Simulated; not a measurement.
# Cu2LaSe2O2, PBE: a self-consistent calculation at fixed positions

Program: an electronic-structure code (development build), plane waves with its own PAW datasets. The cell is a crystal's, with a point defect. It was generated, and needn't be a real material.

## Input

Lengths are in Å, energies in eV and positions fractional. Keys for the starting density, mixing and convergence are left out.

```yaml
crystal:
  lattice:
    - [3.969023, 0.034846, 0.141419]
    - [0.034846, 4.158723, 0.093272]
    - [0.305899, 0.201754, 8.805257]
  atoms:
    - { symbol: Cu, position: [0.258238, 0.733397, 0.500022], spin: 1, spin_axis: [0.49705, 0.80543, 0.32285] }
    - { symbol: Cu, position: [0.770186, 0.233037, 0.497837], spin: 1, spin_axis: [-0.4692, 0.72155, -0.50913] }
    - { symbol: La, position: [0.755322, 0.781661, 0.862113] }
    - { symbol: Se, position: [0.220216, 0.24887, 0.675607] }
    - { symbol: Se, position: [0.764914, 0.74393, 0.332008] }
    - { symbol: O, position: [0.282482, 0.754428, 0.003928] }
    - { symbol: O, position: [0.753469, 0.265822, 0.009381] }
kpoints:
  mp_grid: { grid: [5, 4, 2], shift: [0.0, 0.0, 0.5] }
magnetization:
  noncollinear: true
  spin_orbit: false
scf:
  occupations: { method: fermi_dirac }
hamiltonian:
  pseudopotentials: { kind: paw }
  xc: pbe
basis:
  ecutwfc: 420
```

## Result

- Free energy: -31573.6522 eV per cell, -4510.5217 eV per atom (its zero depends on the PAW datasets)
- Energy extrapolated to zero smearing: -31573.5560 eV per cell
- Valence electrons: 93
- k-points at the start of the run: 20
- Spin: spinor wavefunctions
- Total spin moment of the cell: about (0.8, -1.2, 0.9) μB

Electrons near each atom are the smooth valence density's integral over a sphere (radii in Å: Cu 1.40, La 1.40, Se 1.40, O 0.95). The spheres may overlap, only waves up to 11 Å⁻¹ are summed, and the values aren't ionic charges. The spin moments are the program's own, under a smooth weight round each atom that overlaps its neighbours', so an atom can show some of a neighbour's spin and they needn't add up to the total.

| Atom | Electrons | Spin moment (x, y, z), μB |
|---|---|---|
| Cu 1 | 18.45 | 0.02, -0.03, 0.02 |
| Cu 2 | 18.42 | 0.02, -0.03, 0.02 |
| La 3 | 8.34 | 0.00, 0.00, 0.00 |
| Se 4 | 15.11 | 0.02, -0.03, 0.02 |
| Se 5 | 14.87 | 0.02, -0.03, 0.02 |
| O 6 | 5.46 | 0.26, -0.39, 0.28 |
| O 7 | 5.35 | 0.39, -0.58, 0.42 |

Long-wave Fourier components of the smooth valence density, as its integral over the cell times exp(-iG·r), in electrons:

| h k l | d, Å | Re | Im |
|---|---|---|---|
| 0 0 1 | 8.782 | -32.9 | 6.77 |
| 0 0 2 | 4.391 | 28.1 | 6.59 |
| 0 1 0 | 4.155 | 0.51 | 6.01 |
| 1 0 0 | 3.961 | 4.01 | 5.90 |
| 0 1 1 | 3.822 | 17.7 | 4.50 |
| 1 0 1 | 3.709 | 13.9 | 4.30 |
| 0 1 -1 | 3.693 | -16.5 | 1.67 |
| 1 0 -1 | 3.520 | -20.7 | 1.70 |
| 0 1 2 | 3.087 | -22.7 | 0.90 |
| 1 0 2 | 3.049 | -23.8 | -0.45 |
| 0 1 -2 | 2.953 | 21.4 | -0.01 |
| 0 0 3 | 2.927 | -2.38 | -1.24 |
| 1 1 0 | 2.889 | 12.4 | -1.67 |
| 1 -1 0 | 2.846 | -12.0 | 7.04 |

This state isn't known to be the ground state.
